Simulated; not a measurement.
# Sr2TiO6Si2, PBEsol: a self-consistent calculation at fixed positions

Program: an electronic-structure code (development build), plane waves with its own PAW datasets. The cell is a known structure type with other elements put in, at an estimated volume. It was generated, and needn't be a real material.

## Input

Lengths are in Å, energies in eV and positions fractional. Keys for the starting density, mixing and convergence are left out.

```yaml
crystal:
  lattice:
    - [0.0, 5.30138814, 0.0]
    - [4.64882625, -2.65069407, 0.0]
    - [3.01146927, 0.0, -5.50261475]
  atoms:
    - { symbol: Sr, position: [0.2895, 0.579, 0.183] }
    - { symbol: Sr, position: [0.7105, 0.421, 0.817] }
    - { symbol: Ti, position: [0.5, 0.0, 0.5] }
    - { symbol: O, position: [0.7427, 0.9546, 0.7681] }
    - { symbol: O, position: [0.7881, 0.0454, 0.2319] }
    - { symbol: O, position: [0.2573, 0.0454, 0.2319] }
    - { symbol: O, position: [0.2119, 0.9546, 0.7681] }
    - { symbol: O, position: [0.2305, 0.461, 0.666] }
    - { symbol: O, position: [0.7695, 0.539, 0.334] }
    - { symbol: Si, position: [0.065, 0.13, 0.738] }
    - { symbol: Si, position: [0.935, 0.87, 0.262] }
kpoints:
  mp_grid: { grid: [4, 5, 3], shift: [0.5, 0.0, 0.0] }
magnetization:
  spin_polarized: false
scf:
  occupations: { method: cold, width: 0.1779 }
  lower_state_search: "off"
hamiltonian:
  pseudopotentials: { kind: paw }
  xc: pbesol
basis:
  ecutwfc: 420
```

## Result

- Free energy: -14070.1179 eV per cell, -1279.1016 eV per atom (its zero depends on the PAW datasets)
- Energy extrapolated to zero smearing: -14070.1090 eV per cell
- Valence electrons: 76
- k-points at the start of the run: 30
- Spin: not polarised

Electrons near each atom are the smooth valence density's integral over a sphere (radii in Å: Sr 1.40, Ti 1.40, O 0.95, Si 1.40). The spheres may overlap, only waves up to 11 Å⁻¹ are summed, and the values aren't ionic charges.

| Atom | Electrons |
|---|---|
| Sr 1 | 8.11 |
| Sr 2 | 8.11 |
| Ti 3 | 11.15 |
| O 4 | 5.97 |
| O 5 | 5.97 |
| O 6 | 5.97 |
| O 7 | 5.97 |
| O 8 | 6.00 |
| O 9 | 6.00 |
| Si 10 | 9.66 |
| Si 11 | 9.66 |

Long-wave Fourier components of the smooth valence density, as its integral over the cell times exp(-iG·r), in electrons:

| h k l | d, Å | Re | Im |
|---|---|---|---|
| 0 0 1 | 5.503 | -7.37 | 0.00 |
| 0 1 1 | 4.456 | -1.45 | 0.00 |
| 1 0 0 | 4.445 | -5.12 | 0.00 |
| 1 -1 0 | 4.445 | -5.12 | 0.00 |
| 0 1 0 | 4.078 | 10.5 | 0.00 |
| 1 0 1 | 4.008 | 6.08 | 0.00 |
| 1 -1 -1 | 4.008 | 6.08 | 0.00 |
| 1 0 -1 | 3.086 | 6.05 | 0.00 |
| 1 -1 1 | 3.086 | 6.05 | 0.00 |
| 0 1 2 | 3.062 | -0.96 | 0.00 |
| 0 0 2 | 2.751 | -20.9 | 0.00 |
| 0 1 -1 | 2.712 | -5.42 | 0.00 |
| 1 1 1 | 2.675 | 9.82 | 0.00 |
| 1 -2 -1 | 2.675 | 9.82 | 0.00 |

This state isn't known to be the ground state.
